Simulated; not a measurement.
# F6Cs2Cu, r2SCAN +U: a self-consistent calculation at fixed positions

Program: an electronic-structure code (development build), plane waves with its own PAW datasets. The cell matches entry 1540258 of the Crystallography Open Database, at 0.988 times its volume per atom.

## Input

Lengths are in Å, energies in eV and positions fractional. Keys for the starting density, mixing and convergence are left out.

```yaml
crystal:
  lattice:
    - [-3.12481576, 3.12481576, 4.41615001]
    - [3.12481576, -3.12481576, 4.41615001]
    - [3.12481576, 3.12481576, -4.41615001]
  atoms:
    - { symbol: F, position: [0.199, 0.199, 0.0] }
    - { symbol: F, position: [0.801, 0.801, 0.0] }
    - { symbol: F, position: [0.197, 0.197, 0.394] }
    - { symbol: F, position: [0.197, 0.803, 0.0] }
    - { symbol: F, position: [0.803, 0.803, 0.606] }
    - { symbol: F, position: [0.803, 0.197, 0.0] }
    - { symbol: Cs, position: [0.75, 0.25, 0.5] }
    - { symbol: Cs, position: [0.25, 0.75, 0.5] }
    - { symbol: Cu, position: [0.0, 0.0, 0.0] }
kpoints:
  mp_grid: { grid: [4, 4, 4], shift: [0.0, 0.0, 0.0] }
magnetization:
  spin_polarized: true
scf:
  occupations: { method: fermi_dirac }
hamiltonian:
  pseudopotentials: { kind: paw }
  xc: r2scan
  hubbard:
    projectors: atomic
    sites: [{ species: Cu, l: d, u: 5.12, j: 0.75 }]
basis:
  ecutwfc: 500
```

## Result

- Free energy: -22862.2901 eV per cell, -2540.2545 eV per atom (its zero depends on the PAW datasets)
- Energy extrapolated to zero smearing: -22862.2255 eV per cell
- Valence electrons: 79
- k-points at the start of the run: 36 (the crystal's symmetry wasn't imposed)
- Spin: collinear
- Total spin moment of the cell: about 1.0 μB

Electrons near each atom are the smooth valence density's integral over a sphere (radii in Å: F 0.96, Cs 1.40, Cu 1.40). The spheres may overlap, only waves up to 11 Å⁻¹ are summed, and the values aren't ionic charges. The spin moments are the program's own, from other spheres that don't overlap.

| Atom | Electrons | Spin moment, μB |
|---|---|---|
| F 1 | 6.73 | 0.07 |
| F 2 | 6.73 | 0.07 |
| F 3 | 6.73 | 0.04 |
| F 4 | 6.73 | 0.04 |
| F 5 | 6.73 | 0.04 |
| F 6 | 6.73 | 0.04 |
| Cs 7 | 6.68 | 0.00 |
| Cs 8 | 6.68 | 0.00 |
| Cu 9 | 21.74 | 0.69 |

Eigenvalues of the Hubbard occupation matrices (spin up; spin down):

- Cu 9 3d: 0.87 0.92 0.99 0.99 0.99; 0.63 0.64 0.99 0.99 0.99

Long-wave Fourier components of the smooth valence density, as its integral over the cell times exp(-iG·r), in electrons:

| h k l | d, Å | Re | Im |
|---|---|---|---|
| 0 1 0 | 5.102 | 29.3 | 0.00 |
| 0 1 -1 | 5.102 | 29.3 | 0.00 |
| 1 0 0 | 5.102 | 29.3 | 0.00 |
| 1 0 -1 | 5.102 | 29.3 | 0.00 |
| 0 0 1 | 4.419 | 21.1 | 0.00 |
| 1 -1 0 | 4.419 | 21.1 | 0.00 |
| 1 1 -1 | 4.416 | 20.9 | 0.00 |
| 1 -1 1 | 3.125 | 14.5 | 0.00 |
| 1 -1 -1 | 3.125 | 14.5 | 0.00 |
| 0 2 -1 | 3.124 | 14.3 | 0.00 |
| 1 1 0 | 3.124 | 14.3 | 0.00 |
| 1 1 -2 | 3.124 | 14.3 | 0.00 |
| 2 0 -1 | 3.124 | 14.3 | 0.00 |
| 0 1 1 | 2.665 | 11.3 | 0.00 |

This state isn't known to be the ground state.
